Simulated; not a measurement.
# Nb3Ge6, PBE: a self-consistent calculation at fixed positions

Program: an electronic-structure code (development build), plane waves with its own PAW datasets. The cell matches entry 4124629 of the Crystallography Open Database, at 1.040 times its volume per atom.

## Input

Lengths are in Å, energies in eV and positions fractional. Keys for the starting density, mixing and convergence are left out.

```yaml
crystal:
  lattice:
    - [2.515371, 4.356748, 0.0]
    - [-2.515371, 4.356748, 0.0]
    - [0.0, 0.0, 6.869405]
  atoms:
    - { symbol: Nb, position: [0.5, 0.5, 0.5] }
    - { symbol: Nb, position: [0.5, 0.0, 0.83333] }
    - { symbol: Nb, position: [0.0, 0.5, 0.16667] }
    - { symbol: Ge, position: [0.16667, 0.16667, 0.5] }
    - { symbol: Ge, position: [0.83333, 0.33334, 0.83333] }
    - { symbol: Ge, position: [0.66666, 0.16667, 0.16667] }
    - { symbol: Ge, position: [0.83333, 0.83333, 0.5] }
    - { symbol: Ge, position: [0.16667, 0.66666, 0.83333] }
    - { symbol: Ge, position: [0.33334, 0.83333, 0.16667] }
kpoints:
  mp_grid: { grid: [4, 4, 3], shift: [0.0, 0.0, 0.5] }
magnetization:
  spin_polarized: false
scf:
  occupations: { method: fermi_dirac }
  lower_state_search: "off"
hamiltonian:
  pseudopotentials: { kind: paw }
  xc: pbe
basis:
  ecutwfc: 420
```

## Result

- Free energy: -39429.9544 eV per cell, -4381.1060 eV per atom (its zero depends on the PAW datasets)
- Energy extrapolated to zero smearing: -39429.9039 eV per cell
- Valence electrons: 123
- k-points at the start of the run: 8
- Spin: not polarised

Electrons near each atom are the smooth valence density's integral over a sphere (radii in Å: Nb 1.40, Ge 1.40). The spheres may overlap, only waves up to 11 Å⁻¹ are summed, and the values aren't ionic charges.

| Atom | Electrons |
|---|---|
| Nb 1 | 11.32 |
| Nb 2 | 11.32 |
| Nb 3 | 11.32 |
| Ge 4 | 13.05 |
| Ge 5 | 13.05 |
| Ge 6 | 13.05 |
| Ge 7 | 13.05 |
| Ge 8 | 13.05 |
| Ge 9 | 13.05 |

Long-wave Fourier components of the smooth valence density, as its integral over the cell times exp(-iG·r), in electrons:

| h k l | d, Å | Re | Im |
|---|---|---|---|
| 1 1 0 | 4.357 | 2.16 | 0.00 |
| 0 1 0 | 4.357 | 2.16 | 0.00 |
| 1 0 0 | 4.357 | 2.16 | 0.00 |
| 1 1 1 | 3.679 | 4.89 | 0.00 |
| 1 1 -1 | 3.679 | 4.89 | 0.00 |
| 0 1 1 | 3.679 | -2.44 | -4.23 |
| 0 1 -1 | 3.679 | -2.44 | 4.23 |
| 1 0 1 | 3.679 | -2.44 | 4.23 |
| 1 0 -1 | 3.679 | -2.44 | -4.23 |
| 1 1 2 | 2.697 | -6.27 | 0.00 |
| 1 1 -2 | 2.697 | -6.27 | 0.00 |
| 0 1 2 | 2.697 | 3.13 | -5.43 |
| 0 1 -2 | 2.697 | 3.13 | 5.43 |
| 1 0 2 | 2.697 | 3.13 | 5.43 |

This state isn't known to be the ground state.
